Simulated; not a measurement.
# La4Pt6Si4, r2SCAN: a self-consistent calculation at fixed positions

Program: an electronic-structure code (development build), plane waves with its own PAW datasets. The cell is a slab in vacuum. It was generated, and needn't be a real material.

## Input

Lengths are in Å, energies in eV and positions fractional. Keys for the starting density, mixing and convergence are left out.

```yaml
crystal:
  lattice:
    - [9.30792, 0.0, 0.0]
    - [0.016686, 4.531159, 0.0]
    - [0.0, 0.0, 15.99124]
  atoms:
    - { symbol: La, position: [0.180234, 0.968698, 0.018169] }
    - { symbol: La, position: [0.837445, 0.993442, 0.107041] }
    - { symbol: La, position: [0.322129, 0.979577, 0.230651] }
    - { symbol: La, position: [0.67414, 0.93192, 0.316442] }
    - { symbol: Pt, position: [0.412004, 0.463024, 0.353151] }
    - { symbol: Pt, position: [0.564904, 0.462025, 0.196389] }
    - { symbol: Pt, position: [0.066375, 0.478808, 0.146486] }
    - { symbol: Pt, position: [0.900613, 0.45474, 0.41161] }
    - { symbol: Pt, position: [0.000423, 0.939947, 0.277325] }
    - { symbol: Pt, position: [0.487891, 0.990135, 0.059033] }
    - { symbol: Si, position: [0.152339, 0.480084, 0.31907] }
    - { symbol: Si, position: [0.848712, 0.484132, 0.238967] }
    - { symbol: Si, position: [0.348831, 0.521234, 0.098791] }
    - { symbol: Si, position: [0.654503, 0.49583, 0.035401] }
kpoints:
  mp_grid: { grid: [2, 4, 1], shift: [0.0, 0.0, 0.0] }
magnetization:
  spin_polarized: false
scf:
  occupations: { method: fermi_dirac }
  lower_state_search: "off"
hamiltonian:
  pseudopotentials: { kind: paw }
  xc: r2scan
basis:
  ecutwfc: 500
```

## Result

- Free energy: -102840.3554 eV per cell, -7345.7397 eV per atom (its zero depends on the PAW datasets)
- Energy extrapolated to zero smearing: -102840.2097 eV per cell
- Valence electrons: 168
- k-points at the start of the run: 6
- Spin: not polarised

Electrons near each atom are the smooth valence density's integral over a sphere (radii in Å: La 1.40, Pt 1.40, Si 1.40). The spheres may overlap, only waves up to 11 Å⁻¹ are summed, and the values aren't ionic charges.

| Atom | Electrons |
|---|---|
| La 1 | 8.24 |
| La 2 | 8.23 |
| La 3 | 8.24 |
| La 4 | 8.18 |
| Pt 5 | 16.93 |
| Pt 6 | 16.98 |
| Pt 7 | 16.96 |
| Pt 8 | 16.73 |
| Pt 9 | 16.93 |
| Pt 10 | 16.92 |
| Si 11 | 3.16 |
| Si 12 | 3.39 |
| Si 13 | 3.39 |
| Si 14 | 3.01 |

Long-wave Fourier components of the smooth valence density, as its integral over the cell times exp(-iG·r), in electrons:

| h k l | d, Å | Re | Im |
|---|---|---|---|
| 0 0 1 | 15.991 | 25.4 | -116 |
| 1 0 0 | 9.308 | -0.29 | -0.93 |
| 1 0 1 | 8.044 | -11.7 | -12.4 |
| 1 0 -1 | 8.044 | -13.5 | -8.84 |
| 0 0 2 | 7.996 | -23.4 | -10.5 |
| 1 0 2 | 6.065 | -8.83 | 5.38 |
| 1 0 -2 | 6.065 | 0.54 | -6.49 |
| 0 0 3 | 5.330 | 14.6 | -19.8 |
| 2 0 0 | 4.654 | 40.7 | 8.58 |
| 1 0 3 | 4.626 | -6.89 | -5.09 |
| 1 0 -3 | 4.626 | -15.2 | -8.48 |
| 0 1 0 | 4.531 | -11.6 | -1.50 |
| 2 0 1 | 4.468 | 9.73 | -55.2 |
| 2 0 -1 | 4.468 | 1.32 | 7.64 |

This state isn't known to be the ground state.
